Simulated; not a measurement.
# Ce4As4Rh4, r2SCAN: a self-consistent calculation at fixed positions

Program: an electronic-structure code (development build), plane waves with its own PAW datasets. The cell is strained, with displaced atoms. It was generated, and needn't be a real material.

## Input

Lengths are in Å, energies in eV and positions fractional. Keys for the starting density, mixing and convergence are left out.

```yaml
crystal:
  lattice:
    - [7.18837, 0.07452, 0.276773]
    - [0.042606, 4.189912, -0.032462]
    - [0.270537, -0.055498, 7.047472]
  atoms:
    - { symbol: Ce, position: [0.992725, 0.23801, 0.726315] }
    - { symbol: Ce, position: [0.500479, 0.749025, 0.223109] }
    - { symbol: Ce, position: [0.500919, 0.254989, 0.772588] }
    - { symbol: Ce, position: [0.003373, 0.749527, 0.273216] }
    - { symbol: As, position: [0.233972, 0.249831, 0.089225] }
    - { symbol: As, position: [0.264162, 0.754375, 0.590185] }
    - { symbol: As, position: [0.732896, 0.242905, 0.419177] }
    - { symbol: As, position: [0.76533, 0.746445, 0.915787] }
    - { symbol: Rh, position: [0.282415, 0.242374, 0.424447] }
    - { symbol: Rh, position: [0.22432, 0.75189, 0.928552] }
    - { symbol: Rh, position: [0.778076, 0.255407, 0.080306] }
    - { symbol: Rh, position: [0.725479, 0.748822, 0.575218] }
kpoints:
  mp_grid: { grid: [3, 4, 3], shift: [0.5, 0.5, 0.0] }
magnetization:
  spin_polarized: false
scf:
  occupations: { method: fermi_dirac, width: 0.0369 }
  lower_state_search: standard
hamiltonian:
  pseudopotentials: { kind: paw }
  xc: r2scan
basis:
  ecutwfc: 500
```

## Result

- Free energy: -71491.0433 eV per cell, -5957.5869 eV per atom (its zero depends on the PAW datasets)
- Energy extrapolated to zero smearing: -71491.0382 eV per cell
- Valence electrons: 176
- k-points at the start of the run: 18
- Spin: not polarised

Electrons near each atom are the smooth valence density's integral over a sphere (radii in Å: Ce 1.40, As 1.40, Rh 1.40). The spheres may overlap, only waves up to 11 Å⁻¹ are summed, and the values aren't ionic charges.

| Atom | Electrons |
|---|---|
| Ce 1 | 9.51 |
| Ce 2 | 9.51 |
| Ce 3 | 9.50 |
| Ce 4 | 9.52 |
| As 5 | 14.75 |
| As 6 | 14.72 |
| As 7 | 14.78 |
| As 8 | 14.74 |
| Rh 9 | 16.72 |
| Rh 10 | 16.74 |
| Rh 11 | 16.73 |
| Rh 12 | 16.76 |

Long-wave Fourier components of the smooth valence density, as its integral over the cell times exp(-iG·r), in electrons:

| h k l | d, Å | Re | Im |
|---|---|---|---|
| 1 0 0 | 7.171 | -0.31 | 0.40 |
| 0 0 1 | 7.031 | 0.00 | -0.44 |
| 1 0 1 | 5.226 | 7.47 | -0.64 |
| 1 0 -1 | 4.838 | 8.70 | -0.73 |
| 0 1 0 | 4.189 | 1.11 | 0.06 |
| 1 1 0 | 3.651 | 0.88 | -0.70 |
| 0 1 -1 | 3.626 | 20.3 | 0.94 |
| 2 0 0 | 3.586 | -66.3 | 1.17 |
| 1 -1 0 | 3.584 | -0.06 | -1.87 |
| 0 1 1 | 3.572 | -23.8 | 1.05 |
| 0 0 2 | 3.516 | 26.9 | -2.05 |
| 2 0 1 | 3.299 | 2.18 | -0.42 |
| 1 1 1 | 3.273 | 4.21 | -0.17 |
| 1 -1 1 | 3.263 | -3.78 | 0.88 |

This state isn't known to be the ground state.
